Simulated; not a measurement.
# Pt3YbB, PBE: a self-consistent calculation at fixed positions

Program: an electronic-structure code (development build), plane waves with its own PAW datasets. The cell is a known structure type with other elements put in, then strained and with its atoms displaced. It was generated, and needn't be a real material.

## Input

Lengths are in Å, energies in eV and positions fractional. Keys for the starting density, mixing and convergence are left out.

```yaml
crystal:
  lattice:
    - [4.083701, -0.013615, 0.015818]
    - [-0.013615, 4.051114, -0.010194]
    - [0.015818, -0.010194, 4.099718]
  atoms:
    - { symbol: Pt, position: [0.99932, 0.483234, 0.492463] }
    - { symbol: Pt, position: [0.500094, 0.018655, 0.503214] }
    - { symbol: Pt, position: [0.50167, 0.497349, 0.002525] }
    - { symbol: Yb, position: [0.992388, 0.012934, 0.998349] }
    - { symbol: B, position: [0.502554, 0.504737, 0.49839] }
kpoints:
  mp_grid: { grid: [5, 5, 5], shift: [0.0, 0.0, 0.0] }
magnetization:
  spin_polarized: true
scf:
  occupations: { method: fermi_dirac, width: 0.0124 }
hamiltonian:
  pseudopotentials: { kind: paw }
  xc: pbe
basis:
  ecutwfc: 420
```

## Result

- Free energy: -51521.6320 eV per cell, -10304.3264 eV per atom (its zero depends on the PAW datasets)
- Energy extrapolated to zero smearing: -51521.6312 eV per cell
- Valence electrons: 81
- k-points at the start of the run: 63
- Spin: collinear, with every site's spin moment under 0.01 μB

Electrons near each atom are the smooth valence density's integral over a sphere (radii in Å: Pt 1.40, Yb 1.40, B 1.15). The spheres may overlap, only waves up to 11 Å⁻¹ are summed, and the values aren't ionic charges.

| Atom | Electrons |
|---|---|
| Pt 1 | 17.47 |
| Pt 2 | 17.50 |
| Pt 3 | 17.46 |
| Yb 4 | 22.41 |
| B 5 | 4.01 |

Long-wave Fourier components of the smooth valence density, as its integral over the cell times exp(-iG·r), in electrons:

| h k l | d, Å | Re | Im |
|---|---|---|---|
| 0 0 1 | 4.100 | 3.70 | -0.41 |
| 1 0 0 | 4.083 | 3.66 | 1.16 |
| 0 1 0 | 4.051 | 3.62 | -4.73 |
| 1 0 1 | 2.904 | 6.87 | 0.45 |
| 0 1 -1 | 2.889 | 6.85 | -0.24 |
| 1 -1 0 | 2.886 | 6.87 | 1.65 |
| 1 0 -1 | 2.882 | 6.86 | 1.17 |
| 0 1 1 | 2.874 | 6.80 | 1.86 |
| 1 1 0 | 2.866 | 6.98 | -0.45 |
| 1 -1 1 | 2.370 | 37.7 | 1.92 |
| 1 1 1 | 2.351 | 37.4 | -0.23 |
| 1 -1 -1 | 2.350 | 37.3 | 1.47 |
| 1 1 -1 | 2.347 | 37.5 | -0.67 |
| 0 0 2 | 2.050 | 32.6 | 0.41 |

This state isn't known to be the ground state.
